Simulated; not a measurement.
# AgI3, r2SCAN: a self-consistent calculation at fixed positions

Program: an electronic-structure code (development build), plane waves with its own PAW datasets. The system is an isolated atom, molecule or cluster in a periodic box.

## Input

Lengths are in Å, energies in eV and positions fractional. Keys for the starting density, mixing and convergence are left out.

```yaml
crystal:
  lattice:
    - [15.408255, 0.0, 0.0]
    - [0.0, 15.408255, 0.0]
    - [0.0, 0.0, 15.408255]
  atoms:
    - { symbol: Ag, position: [0.5, 0.5, 0.5] }
    - { symbol: I, position: [0.688517345, 0.5, 0.5] }
    - { symbol: I, position: [0.405741328, 0.66326081, 0.5] }
    - { symbol: I, position: [0.405741328, 0.33673919, 0.5] }
kpoints:
  mp_grid: { grid: [1, 1, 1], shift: [0.0, 0.0, 0.0] }
magnetization:
  spin_polarized: false
scf:
  occupations: { method: cold, width: 0.0814 }
  lower_state_search: "off"
hamiltonian:
  pseudopotentials: { kind: paw }
  xc: r2scan
basis:
  ecutwfc: 500
```

## Result

- Free energy: -30185.5838 eV per cell, -7546.3960 eV per atom (its zero depends on the PAW datasets)
- Energy extrapolated to zero smearing: -30185.5730 eV per cell
- Valence electrons: 70
- k-points at the start of the run: 1
- Spin: not polarised

Electrons near each atom are the smooth valence density's integral over a sphere (radii in Å: Ag 1.40, I 1.40). The spheres may overlap, only waves up to 11 Å⁻¹ are summed, and the values aren't ionic charges.

| Atom | Electrons |
|---|---|
| Ag 1 | 17.77 |
| I 2 | 14.95 |
| I 3 | 14.95 |
| I 4 | 14.95 |

Long-wave Fourier components of the smooth valence density, as its integral over the cell times exp(-iG·r), in electrons:

| h k l | d, Å | Re | Im |
|---|---|---|---|
| 0 0 1 | 15.408 | -68.4 | 0.00 |
| 0 1 0 | 15.408 | -52.4 | 0.00 |
| 1 0 0 | 15.408 | -52.4 | -3.15 |
| 0 1 1 | 10.895 | 51.3 | 0.00 |
| 0 1 -1 | 10.895 | 51.3 | 0.00 |
| 1 0 1 | 10.895 | 51.3 | 3.07 |
| 1 0 -1 | 10.895 | 51.3 | 3.07 |
| 1 1 0 | 10.895 | 38.3 | -5.63 |
| 1 -1 0 | 10.895 | 38.3 | -5.63 |
| 1 1 1 | 8.896 | -37.5 | 5.49 |
| 1 1 -1 | 8.896 | -37.5 | 5.49 |
| 1 -1 1 | 8.896 | -37.5 | 5.49 |
| 1 -1 -1 | 8.896 | -37.5 | 5.49 |
| 0 0 2 | 7.704 | 64.0 | 0.00 |

This state isn't known to be the ground state.
